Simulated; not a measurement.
# Ge4S4, PBE: a self-consistent calculation at fixed positions

Program: an electronic-structure code (development build), plane waves with its own PAW datasets. The cell is strained, with displaced atoms. It was generated, and needn't be a real material.

## Input

Lengths are in Å, energies in eV and positions fractional. Keys for the starting density, mixing and convergence are left out.

```yaml
crystal:
  lattice:
    - [10.611998, 0.000271, 0.004044]
    - [9.5e-05, 3.709434, -0.003402]
    - [0.001665, -0.004009, 4.370019]
  atoms:
    - { symbol: Ge, position: [0.371707, 0.257069, 0.177757] }
    - { symbol: Ge, position: [0.123164, 0.757974, 0.656246] }
    - { symbol: Ge, position: [0.878598, 0.229684, 0.332619] }
    - { symbol: Ge, position: [0.621825, 0.749052, 0.828728] }
    - { symbol: S, position: [0.137937, 0.256707, 0.115594] }
    - { symbol: S, position: [0.363861, 0.756102, 0.604681] }
    - { symbol: S, position: [0.636945, 0.257847, 0.384184] }
    - { symbol: S, position: [0.861602, 0.751072, 0.883411] }
kpoints:
  mp_grid: { grid: [2, 5, 4], shift: [0.0, 0.0, 0.5] }
magnetization:
  spin_polarized: false
scf:
  occupations: { method: fermi_dirac }
  lower_state_search: "off"
hamiltonian:
  pseudopotentials: { kind: paw }
  xc: pbe
basis:
  ecutwfc: 420
```

## Result

- Free energy: -20789.2339 eV per cell, -2598.6542 eV per atom (its zero depends on the PAW datasets)
- Energy extrapolated to zero smearing: -20789.2196 eV per cell
- Valence electrons: 80
- k-points at the start of the run: 20
- Spin: not polarised

Electrons near each atom are the smooth valence density's integral over a sphere (radii in Å: Ge 1.40, S 1.32). The spheres may overlap, only waves up to 11 Å⁻¹ are summed, and the values aren't ionic charges.

| Atom | Electrons |
|---|---|
| Ge 1 | 12.52 |
| Ge 2 | 12.44 |
| Ge 3 | 12.45 |
| Ge 4 | 12.45 |
| S 5 | 5.23 |
| S 6 | 5.24 |
| S 7 | 5.22 |
| S 8 | 5.22 |

Long-wave Fourier components of the smooth valence density, as its integral over the cell times exp(-iG·r), in electrons:

| h k l | d, Å | Re | Im |
|---|---|---|---|
| 1 0 0 | 10.612 | 0.24 | -0.46 |
| 2 0 0 | 5.306 | -2.03 | 0.00 |
| 0 0 1 | 4.370 | -1.74 | -0.84 |
| 1 0 1 | 4.042 | -8.92 | 0.38 |
| 1 0 -1 | 4.040 | -6.81 | 1.09 |
| 0 1 0 | 3.709 | 1.19 | 0.07 |
| 3 0 0 | 3.537 | 0.66 | 1.06 |
| 1 1 0 | 3.502 | 1.26 | 0.40 |
| 1 -1 0 | 3.502 | 1.99 | 1.08 |
| 2 0 1 | 3.374 | 26.8 | 0.65 |
| 2 0 -1 | 3.372 | -27.6 | -0.46 |
| 2 1 0 | 3.040 | 28.0 | 1.31 |
| 2 -1 0 | 3.040 | -27.8 | 0.15 |
| 0 1 -1 | 2.830 | 37.1 | -0.26 |

This state isn't known to be the ground state.
